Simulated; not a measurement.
# Zn2Ge2Eu, PBE: a self-consistent calculation at fixed positions

Program: an electronic-structure code (development build), plane waves with its own PAW datasets. The cell is a known structure type with other elements put in, at an estimated volume. It was generated, and needn't be a real material.

## Input

Lengths are in Å, energies in eV and positions fractional. Keys for the starting density, mixing and convergence are left out.

```yaml
crystal:
  lattice:
    - [4.324629, 0.0, 0.0]
    - [-2.162315, 3.745239, 0.0]
    - [0.0, 0.0, 7.114683]
  atoms:
    - { symbol: Zn, position: [0.3333, 0.6667, 0.6308] }
    - { symbol: Zn, position: [0.6667, 0.3333, 0.3692] }
    - { symbol: Ge, position: [0.6667, 0.3333, 0.7471] }
    - { symbol: Ge, position: [0.3333, 0.6667, 0.2529] }
    - { symbol: Eu, position: [0.0, 0.0, 0.0] }
kpoints:
  mp_grid: { grid: [5, 5, 3], shift: [0.0, 0.0, 0.5] }
magnetization:
  spin_polarized: false
scf:
  occupations: { method: fermi_dirac }
  lower_state_search: "off"
hamiltonian:
  pseudopotentials: { kind: paw }
  xc: pbe
basis:
  ecutwfc: 420
```

## Result

- Free energy: -23989.5061 eV per cell, -4797.9012 eV per atom (its zero depends on the PAW datasets)
- Energy extrapolated to zero smearing: -23989.0824 eV per cell
- Valence electrons: 69
- k-points at the start of the run: 24
- Spin: not polarised

Electrons near each atom are the smooth valence density's integral over a sphere (radii in Å: Zn 1.40, Ge 1.40, Eu 1.40). The spheres may overlap, only waves up to 11 Å⁻¹ are summed, and the values aren't ionic charges.

| Atom | Electrons |
|---|---|
| Zn 1 | 11.17 |
| Zn 2 | 11.17 |
| Ge 3 | 12.94 |
| Ge 4 | 12.94 |
| Eu 5 | 14.73 |

Long-wave Fourier components of the smooth valence density, as its integral over the cell times exp(-iG·r), in electrons:

| h k l | d, Å | Re | Im |
|---|---|---|---|
| 0 0 1 | 7.115 | -0.63 | 0.00 |
| 1 -1 0 | 3.745 | -8.86 | 0.00 |
| 1 0 0 | 3.745 | -8.84 | 0.00 |
| 0 1 0 | 3.745 | -8.84 | 0.00 |
| 0 0 2 | 3.557 | -11.5 | 0.00 |
| 1 -1 1 | 3.314 | 23.0 | 0.00 |
| 1 -1 -1 | 3.314 | 10.1 | 0.00 |
| 1 0 1 | 3.314 | 10.1 | 0.00 |
| 1 0 -1 | 3.314 | 23.0 | 0.00 |
| 0 1 1 | 3.314 | 23.0 | 0.00 |
| 0 1 -1 | 3.314 | 10.1 | 0.00 |
| 1 -1 2 | 2.579 | 30.4 | 0.00 |
| 1 -1 -2 | 2.579 | 4.93 | 0.00 |
| 1 0 2 | 2.579 | 4.92 | 0.00 |

This state isn't known to be the ground state.
